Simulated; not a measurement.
# Li2Ge2Cu3, PBE: a self-consistent calculation at fixed positions

Program: an electronic-structure code (development build), plane waves with its own PAW datasets. The cell is a crystal's, with a point defect. It was generated, and needn't be a real material.

## Input

Lengths are in Å, energies in eV and positions fractional. Keys for the starting density, mixing and convergence are left out.

```yaml
crystal:
  lattice:
    - [-3.095675, -0.015855, 2.976666]
    - [2.866983, 0.032154, 2.747974]
    - [0.048008, 5.997811, 0.016299]
  atoms:
    - { symbol: Li, position: [0.001921, 0.997595, 0.482193] }
    - { symbol: Li, position: [0.506589, 0.490763, 0.996728] }
    - { symbol: Ge, position: [0.991089, 0.996436, 0.006477] }
    - { symbol: Ge, position: [0.501029, 0.508839, 0.497363] }
    - { symbol: Cu, position: [7.6e-05, 0.510744, 0.277069] }
    - { symbol: Cu, position: [0.489234, 0.99685, 0.737038] }
    - { symbol: Cu, position: [0.505397, 0.011805, 0.245653] }
kpoints:
  mp_grid: { grid: [4, 5, 3], shift: [0.0, 0.0, 0.0] }
magnetization:
  spin_polarized: false
scf:
  occupations: { method: methfessel_paxton, width: 0.0868 }
  lower_state_search: "off"
hamiltonian:
  pseudopotentials: { kind: paw }
  xc: pbe
basis:
  ecutwfc: 420
```

## Result

- Free energy: -28875.5492 eV per cell, -4125.0785 eV per atom (its zero depends on the PAW datasets)
- Energy extrapolated to zero smearing: -28875.5487 eV per cell
- Valence electrons: 91
- k-points at the start of the run: 31
- Spin: not polarised

Electrons near each atom are the smooth valence density's integral over a sphere (radii in Å: Li 1.40, Ge 1.40, Cu 1.40). The spheres may overlap, only waves up to 11 Å⁻¹ are summed, and the values aren't ionic charges.

| Atom | Electrons |
|---|---|
| Li 1 | 3.11 |
| Li 2 | 2.99 |
| Ge 3 | 12.96 |
| Ge 4 | 13.14 |
| Cu 5 | 18.66 |
| Cu 6 | 18.57 |
| Cu 7 | 18.66 |

Long-wave Fourier components of the smooth valence density, as its integral over the cell times exp(-iG·r), in electrons:

| h k l | d, Å | Re | Im |
|---|---|---|---|
| 0 0 1 | 5.997 | -3.94 | -18.3 |
| 1 0 0 | 4.291 | -16.4 | 0.22 |
| 0 1 0 | 3.968 | 16.1 | 0.98 |
| 1 0 -1 | 3.501 | 13.5 | 16.4 |
| 1 0 1 | 3.478 | 16.6 | -14.9 |
| 0 1 1 | 3.333 | 17.8 | 13.7 |
| 0 1 -1 | 3.286 | 18.5 | -15.0 |
| 0 0 2 | 2.999 | -19.7 | 1.75 |
| 1 -1 0 | 2.974 | -20.6 | -1.70 |
| 1 1 0 | 2.856 | -20.2 | 1.46 |
| 1 -1 -1 | 2.682 | 3.86 | -12.9 |
| 1 -1 1 | 2.647 | 2.25 | 12.7 |
| 1 1 1 | 2.585 | 6.57 | 13.8 |
| 1 1 -1 | 2.572 | -0.56 | -11.3 |

This state isn't known to be the ground state.
